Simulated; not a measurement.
# K, PBE: a self-consistent calculation at fixed positions

Program: an electronic-structure code (development build), plane waves with its own PAW datasets. The cell is a known structure type with other elements put in, at an estimated volume. It was generated, and needn't be a real material.

## Input

Lengths are in Å, energies in eV and positions fractional. Keys for the starting density, mixing and convergence are left out.

```yaml
crystal:
  lattice:
    - [0.0, 2.704149, 2.704149]
    - [2.704149, 0.0, 2.704149]
    - [2.704149, 2.704149, 0.0]
  atoms:
    - { symbol: K, position: [0.0, 0.0, 0.0] }
kpoints:
  mp_grid: { grid: [6, 6, 6], shift: [0.0, 0.0, 0.0] }
magnetization:
  spin_polarized: false
scf:
  occupations: { method: fermi_dirac, width: 0.0349 }
  lower_state_search: "off"
hamiltonian:
  pseudopotentials: { kind: paw }
  xc: pbe
basis:
  ecutwfc: 420
```

## Result

- Free energy: -1537.3021 eV per cell, -1537.3021 eV per atom (its zero depends on the PAW datasets)
- Energy extrapolated to zero smearing: -1537.2999 eV per cell
- Valence electrons: 9
- k-points at the start of the run: 16
- Spin: not polarised

Electrons near each atom are the smooth valence density's integral over a sphere (radii in Å: K 1.40). The spheres may overlap, only waves up to 11 Å⁻¹ are summed, and the values aren't ionic charges.

| Atom | Electrons |
|---|---|
| K 1 | 7.87 |

Long-wave Fourier components of the smooth valence density, as its integral over the cell times exp(-iG·r), in electrons:

| h k l | d, Å | Re | Im |
|---|---|---|---|
| 0 0 1 | 3.123 | 5.17 | 0.00 |
| 0 1 0 | 3.123 | 5.17 | 0.00 |
| 1 0 0 | 3.123 | 5.17 | 0.00 |
| 1 1 1 | 3.123 | 5.17 | 0.00 |
| 0 1 1 | 2.704 | 4.55 | 0.00 |
| 1 0 1 | 2.704 | 4.55 | 0.00 |
| 1 1 0 | 2.704 | 4.55 | 0.00 |
| 0 1 -1 | 1.912 | 2.70 | 0.00 |
| 1 0 -1 | 1.912 | 2.70 | 0.00 |
| 1 1 2 | 1.912 | 2.70 | 0.00 |
| 1 -1 0 | 1.912 | 2.70 | 0.00 |
| 1 2 1 | 1.912 | 2.70 | 0.00 |
| 2 1 1 | 1.912 | 2.70 | 0.00 |
| 0 1 2 | 1.631 | 1.82 | 0.00 |

This state isn't known to be the ground state.
